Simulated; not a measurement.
# Mn2Br6Cs2, PBE: a self-consistent calculation at fixed positions

Program: an electronic-structure code (development build), plane waves with its own PAW datasets. The cell is strained, with displaced atoms. It was generated, and needn't be a real material.

## Input

Lengths are in Å, energies in eV and positions fractional. Keys for the starting density, mixing and convergence are left out.

```yaml
crystal:
  lattice:
    - [3.856828, 6.756326, 0.056897]
    - [-4.014264, 6.847222, 0.037506]
    - [0.016594, 0.046641, 6.380073]
  atoms:
    - { symbol: Mn, position: [0.006564, 0.005965, 0.013377] }
    - { symbol: Mn, position: [0.999192, 0.99397, 0.49079] }
    - { symbol: Br, position: [0.123216, 0.166233, 0.220241] }
    - { symbol: Br, position: [0.867432, 0.307244, 0.715892] }
    - { symbol: Br, position: [0.687058, 0.170821, 0.280498] }
    - { symbol: Br, position: [0.830609, 0.875533, 0.782195] }
    - { symbol: Br, position: [0.177538, 0.693239, 0.273758] }
    - { symbol: Br, position: [0.31065, 0.811189, 0.756445] }
    - { symbol: Cs, position: [0.367769, 0.343309, 0.783308] }
    - { symbol: Cs, position: [0.662394, 0.657605, 0.254825] }
kpoints:
  mp_grid: { grid: [3, 3, 3], shift: [0.0, 0.5, 0.0] }
magnetization:
  spin_polarized: false
scf:
  occupations: { method: fermi_dirac }
  lower_state_search: "off"
hamiltonian:
  pseudopotentials: { kind: paw }
  xc: pbe
basis:
  ecutwfc: 420
```

## Result

- Free energy: -35845.8057 eV per cell, -3584.5806 eV per atom (its zero depends on the PAW datasets)
- Energy extrapolated to zero smearing: -35845.6065 eV per cell
- Valence electrons: 90
- k-points at the start of the run: 14
- Spin: not polarised

Electrons near each atom are the smooth valence density's integral over a sphere (radii in Å: Mn 1.40, Br 1.40, Cs 1.40). The spheres may overlap, only waves up to 11 Å⁻¹ are summed, and the values aren't ionic charges.

| Atom | Electrons |
|---|---|
| Mn 1 | 14.25 |
| Mn 2 | 14.21 |
| Br 3 | 6.16 |
| Br 4 | 6.06 |
| Br 5 | 6.09 |
| Br 6 | 6.08 |
| Br 7 | 6.09 |
| Br 8 | 6.07 |
| Cs 9 | 6.68 |
| Cs 10 | 6.68 |

Long-wave Fourier components of the smooth valence density, as the integral over the cell of the density times exp(-iG·r), in electrons:

| h k l | d, Å | Re | Im |
|---|---|---|---|
| 0 1 0 | 6.881 | 28.0 | -0.62 |
| 1 1 0 | 6.800 | 34.6 | -0.54 |
| 1 0 0 | 6.744 | 28.4 | 0.38 |
| 0 0 1 | 6.380 | 0.45 | -2.00 |
| 1 1 1 | 4.686 | -6.71 | -2.21 |
| 0 1 1 | 4.684 | 2.58 | -2.05 |
| 0 1 -1 | 4.672 | -0.83 | 0.42 |
| 1 0 1 | 4.662 | 1.75 | -5.04 |
| 1 1 -1 | 4.620 | 2.29 | 0.85 |
| 1 0 -1 | 4.608 | -2.34 | 0.03 |
| 1 2 0 | 3.968 | 24.6 | 1.75 |
| 1 -1 0 | 3.935 | 24.2 | 2.54 |
| 2 1 0 | 3.889 | 24.4 | -6.56 |
| 0 2 0 | 3.440 | 7.62 | -0.02 |

This state isn't known to be the ground state. Spin polarisation was switched off, and a magnetic state may lie much lower.
